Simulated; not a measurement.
# BaNb6Se8, PBE: a self-consistent calculation at fixed positions

Program: an electronic-structure code (development build), plane waves with its own PAW datasets. The cell is a known structure type with other elements put in, then strained and with its atoms displaced. It was generated, and needn't be a real material.

## Input

Lengths are in Å, energies in eV and positions fractional. Keys for the starting density, mixing and convergence are left out.

```yaml
crystal:
  lattice:
    - [6.779495, 0.052334, -0.067716]
    - [0.222455, 6.852263, 0.040206]
    - [0.103744, 0.210922, 6.768634]
  atoms:
    - { symbol: Ba, position: [0.00087, 0.983872, 0.990946] }
    - { symbol: Nb, position: [0.218256, 0.545803, 0.453143] }
    - { symbol: Nb, position: [0.419759, 0.213425, 0.584898] }
    - { symbol: Nb, position: [0.56944, 0.420645, 0.232256] }
    - { symbol: Nb, position: [0.761093, 0.42823, 0.589165] }
    - { symbol: Nb, position: [0.557577, 0.768403, 0.448649] }
    - { symbol: Nb, position: [0.462216, 0.581178, 0.756292] }
    - { symbol: Se, position: [0.115071, 0.38543, 0.712455] }
    - { symbol: Se, position: [0.698808, 0.136872, 0.383841] }
    - { symbol: Se, position: [0.38458, 0.753576, 0.128469] }
    - { symbol: Se, position: [0.861481, 0.592209, 0.257718] }
    - { symbol: Se, position: [0.257871, 0.907636, 0.598915] }
    - { symbol: Se, position: [0.621873, 0.304646, 0.858533] }
    - { symbol: Se, position: [0.263108, 0.272664, 0.232764] }
    - { symbol: Se, position: [0.735518, 0.750598, 0.744757] }
kpoints:
  mp_grid: { grid: [3, 3, 3], shift: [0.0, 0.5, 0.0] }
magnetization:
  spin_polarized: false
scf:
  occupations: { method: fermi_dirac }
  lower_state_search: "off"
hamiltonian:
  pseudopotentials: { kind: paw }
  xc: pbe
basis:
  ecutwfc: 420
```

## Result

- Free energy: -77020.3575 eV per cell, -5134.6905 eV per atom (its zero depends on the PAW datasets)
- Energy extrapolated to zero smearing: -77020.2017 eV per cell
- Valence electrons: 216
- k-points at the start of the run: 14
- Spin: not polarised

Electrons near each atom are the smooth valence density's integral over a sphere (radii in Å: Ba 1.40, Nb 1.40, Se 1.40). The spheres may overlap, only waves up to 11 Å⁻¹ are summed, and the values aren't ionic charges.

| Atom | Electrons |
|---|---|
| Ba 1 | 7.38 |
| Nb 2 | 11.98 |
| Nb 3 | 11.97 |
| Nb 4 | 12.01 |
| Nb 5 | 12.23 |
| Nb 6 | 12.00 |
| Nb 7 | 12.32 |
| Se 8 | 15.66 |
| Se 9 | 15.57 |
| Se 10 | 15.25 |
| Se 11 | 15.36 |
| Se 12 | 15.39 |
| Se 13 | 15.91 |
| Se 14 | 15.40 |
| Se 15 | 15.71 |

Long-wave Fourier components of the smooth valence density, as its integral over the cell times exp(-iG·r), in electrons:

| h k l | d, Å | Re | Im |
|---|---|---|---|
| 0 1 0 | 6.846 | -37.4 | -4.28 |
| 1 0 0 | 6.774 | -39.9 | 2.05 |
| 0 0 1 | 6.768 | -37.8 | 4.63 |
| 1 1 0 | 4.914 | 0.58 | -8.71 |
| 0 1 1 | 4.905 | 2.17 | 2.49 |
| 1 0 1 | 4.798 | 3.02 | 3.96 |
| 1 0 -1 | 4.778 | 9.69 | 1.62 |
| 0 1 -1 | 4.726 | 3.54 | 3.58 |
| 1 -1 0 | 4.722 | 3.33 | -7.80 |
| 1 1 1 | 4.034 | 23.6 | 0.60 |
| 1 1 -1 | 3.921 | 10.3 | -2.69 |
| 1 -1 -1 | 3.915 | 16.0 | -7.97 |
| 1 -1 1 | 3.832 | 15.7 | 5.33 |
| 0 2 0 | 3.423 | -25.4 | 12.5 |

This state isn't known to be the ground state.
